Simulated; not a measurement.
# In2As2S2, PBE: a self-consistent calculation at fixed positions

Program: an electronic-structure code (development build), plane waves with its own PAW datasets. The cell is a known structure type with other elements put in, at an estimated volume. It was generated, and needn't be a real material.

## Input

Lengths are in Å, energies in eV and positions fractional. Keys for the starting density, mixing and convergence are left out.

```yaml
crystal:
  lattice:
    - [5.123252, 0.0, 0.0]
    - [0.0, 6.157575, 0.0]
    - [-0.013091, 0.0, 3.749262]
  atoms:
    - { symbol: In, position: [0.24824, 0.0, 0.2448] }
    - { symbol: In, position: [0.75176, 0.5, 0.7552] }
    - { symbol: As, position: [0.04766, 0.37149, 0.25547] }
    - { symbol: As, position: [0.95234, 0.87149, 0.74453] }
    - { symbol: S, position: [0.44104, 0.62236, 0.24239] }
    - { symbol: S, position: [0.55896, 0.12236, 0.75761] }
kpoints:
  mp_grid: { grid: [4, 3, 5], shift: [0.5, 0.5, 0.5] }
magnetization:
  spin_polarized: false
scf:
  occupations: { method: fermi_dirac }
  lower_state_search: "off"
hamiltonian:
  pseudopotentials: { kind: paw }
  xc: pbe
basis:
  ecutwfc: 420
```

## Result

- Free energy: -22710.9744 eV per cell, -3785.1624 eV per atom (its zero depends on the PAW datasets)
- Energy extrapolated to zero smearing: -22710.9632 eV per cell
- Valence electrons: 68
- k-points at the start of the run: 20
- Spin: not polarised

Electrons near each atom are the smooth valence density's integral over a sphere (radii in Å: In 1.40, As 1.40, S 1.32). The spheres may overlap, only waves up to 11 Å⁻¹ are summed, and the values aren't ionic charges.

| Atom | Electrons |
|---|---|
| In 1 | 11.78 |
| In 2 | 11.78 |
| As 3 | 14.19 |
| As 4 | 14.19 |
| S 5 | 5.36 |
| S 6 | 5.36 |

Long-wave Fourier components of the smooth valence density, as its integral over the cell times exp(-iG·r), in electrons:

| h k l | d, Å | Re | Im |
|---|---|---|---|
| 1 0 0 | 5.123 | 16.4 | 0.00 |
| 1 1 0 | 3.938 | -3.17 | -11.7 |
| 1 -1 0 | 3.938 | 3.17 | -11.7 |
| 0 0 1 | 3.749 | 0.14 | 0.00 |
| 0 1 1 | 3.202 | -11.1 | 2.66 |
| 0 1 -1 | 3.202 | 11.1 | -2.66 |
| 0 2 0 | 3.079 | 14.7 | 15.0 |
| 1 0 -1 | 3.031 | 22.2 | 0.00 |
| 1 0 1 | 3.021 | -23.9 | 0.00 |
| 1 1 -1 | 2.719 | 15.9 | -9.79 |
| 1 -1 -1 | 2.719 | -15.9 | -9.79 |
| 1 1 1 | 2.712 | -15.4 | 8.73 |
| 1 -1 1 | 2.712 | 15.4 | 8.73 |
| 1 2 0 | 2.639 | -0.70 | 21.5 |

This state isn't known to be the ground state.
